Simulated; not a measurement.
# Co6B4Ce2, PBE: a self-consistent calculation at fixed positions

Program: an electronic-structure code (development build), plane waves with its own PAW datasets. The cell matches entry 1510931 of the Crystallography Open Database, at 0.988 times its volume per atom.

## Input

Lengths are in Å, energies in eV and positions fractional. Keys for the starting density, mixing and convergence are left out.

```yaml
crystal:
  lattice:
    - [5.03994474, 0.0, 0.0]
    - [-5.03994474, 8.72943125, 0.0]
    - [0.0, 0.0, 3.02536102]
  atoms:
    - { symbol: Co, position: [0.5, 0.0, 0.5], spin: 3.0 }
    - { symbol: Co, position: [0.5, 0.5, 0.5], spin: 3.0 }
    - { symbol: Co, position: [0.5, 0.25, 0.5], spin: 3.0 }
    - { symbol: Co, position: [0.5, 0.75, 0.5], spin: 3.0 }
    - { symbol: Co, position: [0.0, 0.25, 0.5], spin: 3.0 }
    - { symbol: Co, position: [0.0, 0.75, 0.5], spin: 3.0 }
    - { symbol: B, position: [0.3333, 0.33335, 0.0], spin: 0.0 }
    - { symbol: B, position: [0.3333, 0.83335, 0.0], spin: 0.0 }
    - { symbol: B, position: [0.6666, 0.16665, 0.0], spin: 0.0 }
    - { symbol: B, position: [0.6666, 0.66665, 0.0], spin: 0.0 }
    - { symbol: Ce, position: [0.0, 0.0, 0.0], spin: 1.0 }
    - { symbol: Ce, position: [0.0, 0.5, 0.0], spin: 1.0 }
kpoints:
  mp_grid: { grid: [4, 2, 6], shift: [0.0, 0.5, 0.0] }
magnetization:
  spin_polarized: true
scf:
  occupations: { method: fermi_dirac }
  lower_state_search: "off"
hamiltonian:
  pseudopotentials: { kind: paw }
  xc: pbe
basis:
  ecutwfc: 420
```

## Result

- Free energy: -44537.7739 eV per cell, -3711.4812 eV per atom (its zero depends on the PAW datasets)
- Energy extrapolated to zero smearing: -44537.6537 eV per cell
- Valence electrons: 138
- k-points at the start of the run: 24 (the crystal's symmetry wasn't imposed)
- Spin: collinear, with every site's spin moment under 0.01 μB

Electrons near each atom are the smooth valence density's integral over a sphere (radii in Å: Co 1.39, B 1.15, Ce 1.40). The spheres may overlap, only waves up to 11 Å⁻¹ are summed, and the values aren't ionic charges.

| Atom | Electrons |
|---|---|
| Co 1 | 17.38 |
| Co 2 | 17.38 |
| Co 3 | 17.38 |
| Co 4 | 17.38 |
| Co 5 | 17.38 |
| Co 6 | 17.38 |
| B 7 | 2.98 |
| B 8 | 2.98 |
| B 9 | 2.98 |
| B 10 | 2.98 |
| Ce 11 | 9.48 |
| Ce 12 | 9.48 |

Long-wave Fourier components of the smooth valence density, as its integral over the cell times exp(-iG·r), in electrons:

| h k l | d, Å | Re | Im |
|---|---|---|---|
| 1 0 0 | 4.365 | -18.5 | 0.00 |
| 1 -2 0 | 4.365 | -18.5 | 0.00 |
| 0 2 0 | 4.365 | -18.5 | 0.00 |
| 0 0 1 | 3.025 | -61.1 | 0.00 |
| 2 -2 0 | 2.520 | -12.7 | 0.00 |
| 1 2 0 | 2.520 | -12.7 | 0.00 |
| 1 -4 0 | 2.520 | -12.7 | 0.00 |
| 1 0 1 | 2.486 | 26.8 | 0.00 |
| 1 0 -1 | 2.486 | 26.8 | 0.00 |
| 1 -2 1 | 2.486 | 26.8 | 0.00 |
| 1 -2 -1 | 2.486 | 26.8 | 0.00 |
| 0 2 1 | 2.486 | 26.8 | 0.00 |
| 0 2 -1 | 2.486 | 26.8 | 0.00 |
| 2 0 0 | 2.182 | 64.2 | 0.00 |

This state isn't known to be the ground state. An open f shell has many self-consistent states, and a run often ends in a higher one.
